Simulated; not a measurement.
# Ir4H4Sr2Fe2O4, PBE: a self-consistent calculation at fixed positions

Program: an electronic-structure code (development build), plane waves with its own PAW datasets. The cell is a stack of two films. It was generated, and needn't be a real material.

## Input

Lengths are in Å, energies in eV and positions fractional. Keys for the starting density, mixing and convergence are left out.

```yaml
crystal:
  lattice:
    - [3.137506, 0.017929, 0.016137]
    - [-0.022091, -3.979381, 0.173206]
    - [0.079551, -0.692983, 16.112833]
  atoms:
    - { symbol: Ir, position: [0.173778, 0.563218, 0.125462] }
    - { symbol: Ir, position: [0.242298, 0.505956, 0.333369] }
    - { symbol: Ir, position: [0.215177, 0.023626, 0.069512] }
    - { symbol: Ir, position: [0.195802, 0.065681, 0.259993] }
    - { symbol: H, position: [0.679693, 0.564422, 0.028999] }
    - { symbol: H, position: [0.699171, 0.565084, 0.226359] }
    - { symbol: H, position: [0.683291, 0.025087, 0.169975] }
    - { symbol: H, position: [0.657768, 0.021098, 0.362828] }
    - { symbol: Sr, position: [0.726015, 0.785218, 0.650533] }
    - { symbol: Sr, position: [0.726665, 0.791604, 0.925463] }
    - { symbol: Fe, position: [0.207497, 0.267473, 0.513515] }
    - { symbol: Fe, position: [0.20865, 0.260315, 0.788289] }
    - { symbol: O, position: [0.129382, 0.77064, 0.500205] }
    - { symbol: O, position: [0.258729, 0.747654, 0.780205] }
    - { symbol: O, position: [0.688311, 0.316582, 0.493585] }
    - { symbol: O, position: [0.755567, 0.287281, 0.767916] }
kpoints:
  mp_grid: { grid: [6, 5, 2], shift: [0.5, 0.5, 0.0] }
magnetization:
  spin_polarized: false
scf:
  occupations: { method: fermi_dirac }
  lower_state_search: "off"
hamiltonian:
  pseudopotentials: { kind: paw }
  xc: pbe
basis:
  ecutwfc: 420
```

## Result

- Free energy: -66107.1678 eV per cell, -4131.6980 eV per atom (its zero depends on the PAW datasets)
- Energy extrapolated to zero smearing: -66106.9317 eV per cell
- Valence electrons: 148
- k-points at the start of the run: 30
- Spin: not polarised

Electrons near each atom are the smooth valence density's integral over a sphere (radii in Å: Ir 1.40, H 0.66, Sr 1.40, Fe 1.40, O 0.95). The spheres may overlap, only waves up to 11 Å⁻¹ are summed, and the values aren't ionic charges.

| Atom | Electrons |
|---|---|
| Ir 1 | 16.83 |
| Ir 2 | 16.07 |
| Ir 3 | 16.90 |
| Ir 4 | 16.21 |
| H 5 | 0.62 |
| H 6 | 0.50 |
| H 7 | 0.54 |
| H 8 | 0.48 |
| Sr 9 | 8.10 |
| Sr 10 | 8.26 |
| Fe 11 | 17.87 |
| Fe 12 | 18.22 |
| O 13 | 5.51 |
| O 14 | 5.64 |
| O 15 | 5.94 |
| O 16 | 6.13 |

Long-wave Fourier components of the smooth valence density, as its integral over the cell times exp(-iG·r), in electrons:

| h k l | d, Å | Re | Im |
|---|---|---|---|
| 0 0 1 | 16.067 | -0.69 | -12.3 |
| 0 0 2 | 8.033 | -9.54 | -5.47 |
| 0 0 3 | 5.356 | -19.8 | -17.7 |
| 0 0 4 | 4.017 | 22.9 | -36.1 |
| 0 1 0 | 3.968 | -1.90 | -14.3 |
| 0 1 1 | 3.932 | 14.7 | 15.1 |
| 0 1 -1 | 3.777 | 6.25 | 11.7 |
| 0 1 2 | 3.687 | 9.78 | -2.64 |
| 0 1 -2 | 3.442 | -5.47 | 10.6 |
| 0 1 3 | 3.329 | -2.29 | 28.9 |
| 0 0 5 | 3.213 | -26.6 | 11.5 |
| 1 0 0 | 3.137 | 15.8 | -49.0 |
| 1 0 1 | 3.085 | -20.6 | -5.49 |
| 1 0 -1 | 3.073 | 21.8 | 4.62 |

This state isn't known to be the ground state.
